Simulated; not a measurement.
# F6H3, r2SCAN: a self-consistent calculation at fixed positions

Program: an electronic-structure code (development build), plane waves with its own PAW datasets. The cell is a known structure type with other elements put in, then strained and with its atoms displaced. It was generated, and needn't be a real material.

## Input

Lengths are in Å, energies in eV and positions fractional. Keys for the starting density, mixing and convergence are left out.

```yaml
crystal:
  lattice:
    - [2.314748, 4.035871, 1.9e-05]
    - [-2.357768, 4.060709, -0.026324]
    - [0.028836, -0.016625, 5.079139]
  atoms:
    - { symbol: F, position: [0.403643, 0.869554, 0.217415] }
    - { symbol: F, position: [0.724632, 0.409415, 0.552813] }
    - { symbol: F, position: [0.86128, 0.723389, 0.862782] }
    - { symbol: F, position: [0.249725, 0.16397, 0.791896] }
    - { symbol: F, position: [0.14016, 0.590633, 0.442554] }
    - { symbol: F, position: [0.584174, 0.270171, 0.118125] }
    - { symbol: H, position: [0.474458, 0.51872, 0.312046] }
    - { symbol: H, position: [0.999814, 0.467808, 0.66328] }
    - { symbol: H, position: [0.517698, 0.008319, 0.004698] }
kpoints:
  mp_grid: { grid: [5, 5, 4], shift: [0.0, 0.5, 0.0] }
magnetization:
  spin_polarized: false
scf:
  occupations: { method: fermi_dirac }
  lower_state_search: "off"
hamiltonian:
  pseudopotentials: { kind: paw }
  xc: r2scan
basis:
  ecutwfc: 500
```

## Result

- Free energy: -4890.6334 eV per cell, -543.4037 eV per atom (its zero depends on the PAW datasets)
- Energy extrapolated to zero smearing: -4890.3661 eV per cell
- Valence electrons: 45
- k-points at the start of the run: 51
- Spin: not polarised

Electrons near each atom are the smooth valence density's integral over a sphere (radii in Å: F 0.96, H 0.66). The spheres may overlap, only waves up to 11 Å⁻¹ are summed, and the values aren't ionic charges.

| Atom | Electrons |
|---|---|
| F 1 | 6.49 |
| F 2 | 6.47 |
| F 3 | 6.48 |
| F 4 | 6.49 |
| F 5 | 6.47 |
| F 6 | 6.52 |
| H 7 | 0.41 |
| H 8 | 0.43 |
| H 9 | 0.39 |

Long-wave Fourier components of the smooth valence density, as its integral over the cell times exp(-iG·r), in electrons:

| h k l | d, Å | Re | Im |
|---|---|---|---|
| 0 0 1 | 5.079 | -0.12 | 0.20 |
| 0 1 0 | 4.065 | -5.23 | -0.89 |
| 1 1 0 | 4.048 | -4.78 | 0.24 |
| 1 0 0 | 4.028 | -3.92 | -0.53 |
| 0 1 -1 | 3.194 | 7.09 | 0.16 |
| 1 1 -1 | 3.175 | -6.77 | 11.0 |
| 1 0 1 | 3.166 | -7.43 | 11.2 |
| 1 1 1 | 3.156 | -3.57 | -6.86 |
| 0 1 1 | 3.154 | 12.6 | -1.91 |
| 1 0 -1 | 3.146 | -2.63 | -7.94 |
| 0 0 2 | 2.539 | -1.58 | 0.58 |
| 1 2 0 | 2.348 | -6.15 | -11.6 |
| 1 -1 0 | 2.336 | -5.73 | -11.6 |
| 2 1 0 | 2.326 | -7.08 | 11.3 |

This state isn't known to be the ground state.
